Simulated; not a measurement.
# Al2O3H2, a composed functional: a self-consistent calculation at fixed positions

Program: an electronic-structure code (development build), plane waves with its own PAW datasets. The cell is a crystal's, with a point defect. It was generated, and needn't be a real material.

## Input

Lengths are in Å, energies in eV and positions fractional. Keys for the starting density, mixing and convergence are left out.

```yaml
crystal:
  lattice:
    - [4.74716, 0.004881, -0.007628]
    - [0.004375, 4.244408, -0.006162]
    - [-0.004584, -0.004131, 2.856532]
  atoms:
    - { symbol: Al, position: [0.005487, 0.269598, 0.981678] }
    - { symbol: Al, position: [0.497688, 0.721154, 0.514799] }
    - { symbol: O, position: [0.342187, 0.49731, 0.017789] }
    - { symbol: O, position: [0.829527, 0.510062, 0.497179] }
    - { symbol: O, position: [0.65218, 0.000926, 0.012518] }
    - { symbol: H, position: [0.52454, 0.195667, 0.009048] }
    - { symbol: H, position: [0.019204, 0.8083, 0.486527] }
kpoints:
  mp_grid: { grid: [3, 3, 4], shift: [0, 0, 0] }
magnetization:
  spin_polarized: false
scf:
  occupations: { method: gaussian, width: 0.0143 }
hamiltonian:
  pseudopotentials: { kind: paw }
  xc:
    exchange: pbe
    correlation: pbe
    exx: { coeff: 0.196, omega: 0.185 }
basis:
  ecutwfc: 420
```

## Result

The hybrid ran on the mesh above. Its free energy and density were then corrected to a 4×4×6 mesh, by adding the change that a PBE run showed between the two meshes.

- Free energy: -2813.2291 eV per cell, -401.8899 eV per atom (its zero depends on the PAW datasets)
- Valence electrons: 26
- k-points at the start of the run: 19
- Spin: not polarised

Electrons near each atom are the smooth valence density's integral over a sphere (radii in Å: Al 1.40, O 0.95, H 0.66). The spheres may overlap, only waves up to 11 Å⁻¹ are summed, and the values aren't ionic charges.

| Atom | Electrons |
|---|---|
| Al 1 | 2.86 |
| Al 2 | 3.52 |
| O 3 | 5.89 |
| O 4 | 5.86 |
| O 5 | 5.94 |
| H 6 | 0.97 |
| H 7 | 0.53 |

Long-wave Fourier components of the smooth valence density, as its integral over the cell times exp(-iG·r), in electrons:

| h k l | d, Å | Re | Im |
|---|---|---|---|
| 1 0 0 | 4.747 | -3.32 | 4.52 |
| 0 1 0 | 4.244 | -5.07 | 0.31 |
| 1 1 0 | 3.167 | -2.26 | 3.80 |
| 1 -1 0 | 3.161 | -2.05 | 3.28 |
| 0 0 1 | 2.857 | 4.15 | -0.91 |
| 1 0 -1 | 2.451 | -6.91 | -3.73 |
| 1 0 1 | 2.444 | -7.02 | -2.97 |
| 2 0 0 | 2.374 | -3.86 | 2.70 |
| 0 1 -1 | 2.373 | 3.61 | -1.39 |
| 0 1 1 | 2.367 | 3.61 | -1.04 |
| 1 1 -1 | 2.126 | 0.78 | 8.45 |
| 0 2 0 | 2.122 | 9.63 | -0.26 |
| 1 -1 1 | 2.119 | 1.38 | 8.50 |
| 1 -1 -1 | 2.119 | 0.52 | 8.57 |

This state isn't known to be the ground state.
